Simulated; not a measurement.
# Au3Ga3Nd3, PBE: a self-consistent calculation at fixed positions

Program: an electronic-structure code (development build), plane waves with its own PAW datasets. The cell is a known structure type with other elements put in, then strained and with its atoms displaced. It was generated, and needn't be a real material.

## Input

Lengths are in Å, energies in eV and positions fractional. Keys for the starting density, mixing and convergence are left out.

```yaml
crystal:
  lattice:
    - [3.726479, 6.603536, 0.042962]
    - [-3.583231, 6.520831, 0.070911]
    - [-0.013964, 0.032847, 3.698162]
  atoms:
    - { symbol: Au, position: [0.054586, 0.944805, 0.449604] }
    - { symbol: Ga, position: [0.240031, 0.741547, 0.926507] }
    - { symbol: Ga, position: [0.711031, 0.0911, 0.946142] }
    - { symbol: Ga, position: [0.014336, 0.249237, 0.002831] }
    - { symbol: Nd, position: [0.546869, 0.385246, 0.494272] }
    - { symbol: Nd, position: [0.439848, 0.987473, 0.46433] }
    - { symbol: Nd, position: [0.997033, 0.55845, 0.475419] }
    - { symbol: Au, position: [0.328704, 0.315018, 0.007744] }
    - { symbol: Au, position: [0.646332, 0.675444, 0.023482] }
kpoints:
  mp_grid: { grid: [3, 3, 5], shift: [0.5, 0.5, 0.5] }
magnetization:
  spin_polarized: false
scf:
  occupations: { method: fermi_dirac }
  lower_state_search: "off"
hamiltonian:
  pseudopotentials: { kind: paw }
  xc: pbe
basis:
  ecutwfc: 420
```

## Result

- Free energy: -72787.3180 eV per cell, -8087.4798 eV per atom (its zero depends on the PAW datasets)
- Energy extrapolated to zero smearing: -72786.5473 eV per cell
- Valence electrons: 138
- k-points at the start of the run: 23
- Spin: not polarised

Electrons near each atom are the smooth valence density's integral over a sphere (radii in Å: Au 1.40, Ga 1.40, Nd 1.40). The spheres may overlap, only waves up to 11 Å⁻¹ are summed, and the values aren't ionic charges.

| Atom | Electrons |
|---|---|
| Au 1 | 18.10 |
| Ga 2 | 12.49 |
| Ga 3 | 12.36 |
| Ga 4 | 12.11 |
| Nd 5 | 11.89 |
| Nd 6 | 11.83 |
| Nd 7 | 11.71 |
| Au 8 | 18.35 |
| Au 9 | 18.05 |

Long-wave Fourier components of the smooth valence density, as its integral over the cell times exp(-iG·r), in electrons:

| h k l | d, Å | Re | Im |
|---|---|---|---|
| 1 1 0 | 6.560 | 2.87 | 2.57 |
| 1 0 0 | 6.446 | -3.02 | -9.19 |
| 0 1 0 | 6.325 | 3.00 | -3.69 |
| 2 1 0 | 3.790 | 19.5 | -10.9 |
| 1 2 0 | 3.716 | 31.8 | 8.31 |
| 0 0 1 | 3.698 | 18.3 | -2.69 |
| 1 -1 0 | 3.654 | 9.80 | -2.97 |
| 2 2 0 | 3.280 | 9.01 | 14.1 |
| 1 1 1 | 3.246 | -13.1 | 1.08 |
| 2 0 0 | 3.223 | 9.33 | -15.7 |
| 0 1 1 | 3.214 | -9.44 | -9.08 |
| 1 0 1 | 3.210 | -10.2 | 0.33 |
| 1 0 -1 | 3.205 | -10.7 | 4.93 |
| 1 1 -1 | 3.197 | -2.92 | -8.44 |

This state isn't known to be the ground state.
